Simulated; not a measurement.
# Ce4N2Cl6, PBE: a self-consistent calculation at fixed positions

Program: an electronic-structure code (development build), plane waves with its own PAW datasets. The cell is strained, with displaced atoms. It was generated, and needn't be a real material.

## Input

Lengths are in Å, energies in eV and positions fractional. Keys for the starting density, mixing and convergence are left out.

```yaml
crystal:
  lattice:
    - [0.049241, 0.034941, 6.306707]
    - [6.99913, -3.5102, 3.188293]
    - [6.954854, 3.52, -3.079201]
  atoms:
    - { symbol: Ce, position: [0.175712, 0.91584, 0.273113] }
    - { symbol: Ce, position: [0.823732, 0.083085, 0.725493] }
    - { symbol: Ce, position: [0.326572, 0.272309, 0.917928] }
    - { symbol: Ce, position: [0.679332, 0.727222, 0.083709] }
    - { symbol: "N", position: [0.252854, 0.999923, 0.004869] }
    - { symbol: "N", position: [0.755592, 0.995327, 0.00163] }
    - { symbol: Cl, position: [0.75261, 0.501463, 0.503096] }
    - { symbol: Cl, position: [0.256561, 0.497476, 0.503653] }
    - { symbol: Cl, position: [0.313299, 0.985488, 0.609485] }
    - { symbol: Cl, position: [0.689658, 0.020947, 0.383093] }
    - { symbol: Cl, position: [0.180872, 0.618042, 0.984056] }
    - { symbol: Cl, position: [0.828388, 0.379942, 0.017566] }
kpoints:
  mp_grid: { grid: [4, 3, 3], shift: [0.0, 0.0, 0.5] }
magnetization:
  spin_polarized: false
scf:
  occupations: { method: fermi_dirac }
  lower_state_search: "off"
hamiltonian:
  pseudopotentials: { kind: paw }
  xc: pbe
basis:
  ecutwfc: 420
```

## Result

- Free energy: -33571.4292 eV per cell, -2797.6191 eV per atom (its zero depends on the PAW datasets)
- Energy extrapolated to zero smearing: -33570.7687 eV per cell
- Valence electrons: 100
- k-points at the start of the run: 19
- Spin: not polarised

Electrons near each atom are the smooth valence density's integral over a sphere (radii in Å: Ce 1.40, N 1.02, Cl 1.28). The spheres may overlap, only waves up to 11 Å⁻¹ are summed, and the values aren't ionic charges.

| Atom | Electrons |
|---|---|
| Ce 1 | 9.30 |
| Ce 2 | 9.28 |
| Ce 3 | 9.28 |
| Ce 4 | 9.28 |
| N 5 | 4.79 |
| N 6 | 4.80 |
| Cl 7 | 6.24 |
| Cl 8 | 6.25 |
| Cl 9 | 6.21 |
| Cl 10 | 6.22 |
| Cl 11 | 6.21 |
| Cl 12 | 6.21 |

Long-wave Fourier components of the smooth valence density, as its integral over the cell times exp(-iG·r), in electrons:

| h k l | d, Å | Re | Im |
|---|---|---|---|
| 0 1 1 | 6.976 | 16.1 | -0.30 |
| 0 0 1 | 6.306 | 13.7 | -0.31 |
| 0 1 0 | 6.300 | 14.1 | -0.15 |
| 1 1 0 | 5.780 | 0.27 | 0.33 |
| 1 0 -1 | 5.713 | 0.43 | 0.18 |
| 1 0 0 | 4.731 | 0.72 | 0.04 |
| 1 1 -1 | 4.679 | -0.58 | 0.26 |
| 1 1 1 | 3.938 | -12.3 | 0.12 |
| 1 2 0 | 3.905 | 12.0 | 0.19 |
| 1 -1 -1 | 3.893 | 11.1 | 0.07 |
| 0 1 2 | 3.887 | -9.00 | 0.01 |
| 0 2 1 | 3.882 | -9.91 | 0.52 |
| 1 0 -2 | 3.867 | -11.1 | -0.33 |
| 1 2 1 | 3.771 | -0.40 | -0.11 |

This state isn't known to be the ground state.
